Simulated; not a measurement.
# Si2Fe4Se6, r2SCAN: a self-consistent calculation at fixed positions

Program: an electronic-structure code (development build), plane waves with its own PAW datasets. The cell is a known structure type with other elements put in, then strained and with its atoms displaced. It was generated, and needn't be a real material.

## Input

Lengths are in Å, energies in eV and positions fractional. Keys for the starting density, mixing and convergence are left out.

```yaml
crystal:
  lattice:
    - [4.508242, 5.713811, -0.138435]
    - [4.191654, -5.46595, 0.034758]
    - [0.062394, 0.081602, -5.214403]
  atoms:
    - { symbol: Si, position: [0.711204, 0.351923, 0.720234] }
    - { symbol: Si, position: [0.329419, 0.66991, 0.256497] }
    - { symbol: Fe, position: [0.886998, 0.837817, 0.931178] }
    - { symbol: Fe, position: [0.122454, 0.158659, 0.565358] }
    - { symbol: Fe, position: [0.171332, 0.185653, 0.013164] }
    - { symbol: Fe, position: [0.854354, 0.852213, 0.537118] }
    - { symbol: Se, position: [0.574369, 0.863018, 0.800866] }
    - { symbol: Se, position: [0.420464, 0.155806, 0.237287] }
    - { symbol: Se, position: [0.851012, 0.584106, 0.29504] }
    - { symbol: Se, position: [0.152905, 0.412448, 0.739726] }
    - { symbol: Se, position: [0.144799, 0.865767, 0.732652] }
    - { symbol: Se, position: [0.853757, 0.11523, 0.228872] }
kpoints:
  mp_grid: { grid: [3, 3, 4], shift: [0.0, 0.5, 0.0] }
magnetization:
  spin_polarized: false
scf:
  occupations: { method: fermi_dirac }
  lower_state_search: "off"
hamiltonian:
  pseudopotentials: { kind: paw }
  xc: r2scan
basis:
  ecutwfc: 500
```

## Result

- Free energy: -52081.6795 eV per cell, -4340.1400 eV per atom (its zero depends on the PAW datasets)
- Energy extrapolated to zero smearing: -52081.4514 eV per cell
- Valence electrons: 168
- k-points at the start of the run: 19
- Spin: not polarised

Electrons near each atom are the smooth valence density's integral over a sphere (radii in Å: Si 1.40, Fe 1.40, Se 1.40). The spheres may overlap, only waves up to 11 Å⁻¹ are summed, and the values aren't ionic charges.

| Atom | Electrons |
|---|---|
| Si 1 | 2.50 |
| Si 2 | 2.48 |
| Fe 3 | 16.29 |
| Fe 4 | 16.52 |
| Fe 5 | 16.07 |
| Fe 6 | 16.28 |
| Se 7 | 14.95 |
| Se 8 | 14.93 |
| Se 9 | 15.06 |
| Se 10 | 15.70 |
| Se 11 | 15.46 |
| Se 12 | 15.05 |

Long-wave Fourier components of the smooth valence density, as its integral over the cell times exp(-iG·r), in electrons:

| h k l | d, Å | Re | Im |
|---|---|---|---|
| 1 0 0 | 7.051 | 45.0 | -2.22 |
| 0 1 0 | 6.676 | 40.5 | -1.46 |
| 1 -1 0 | 5.581 | 42.6 | 0.03 |
| 0 0 1 | 5.212 | 0.66 | 13.5 |
| 1 1 0 | 4.344 | -34.8 | 4.43 |
| 1 0 1 | 4.268 | 14.3 | 6.12 |
| 1 0 -1 | 4.118 | -30.2 | -14.5 |
| 0 1 -1 | 4.109 | 30.3 | -9.68 |
| 0 1 1 | 4.107 | -20.8 | 3.42 |
| 1 -1 1 | 3.868 | -20.9 | 13.3 |
| 1 -1 -1 | 3.753 | 19.9 | -5.75 |
| 2 0 0 | 3.525 | -9.69 | 2.54 |
| 2 -1 0 | 3.492 | 29.3 | -2.99 |
| 1 1 1 | 3.374 | -4.21 | -0.66 |

This state isn't known to be the ground state.
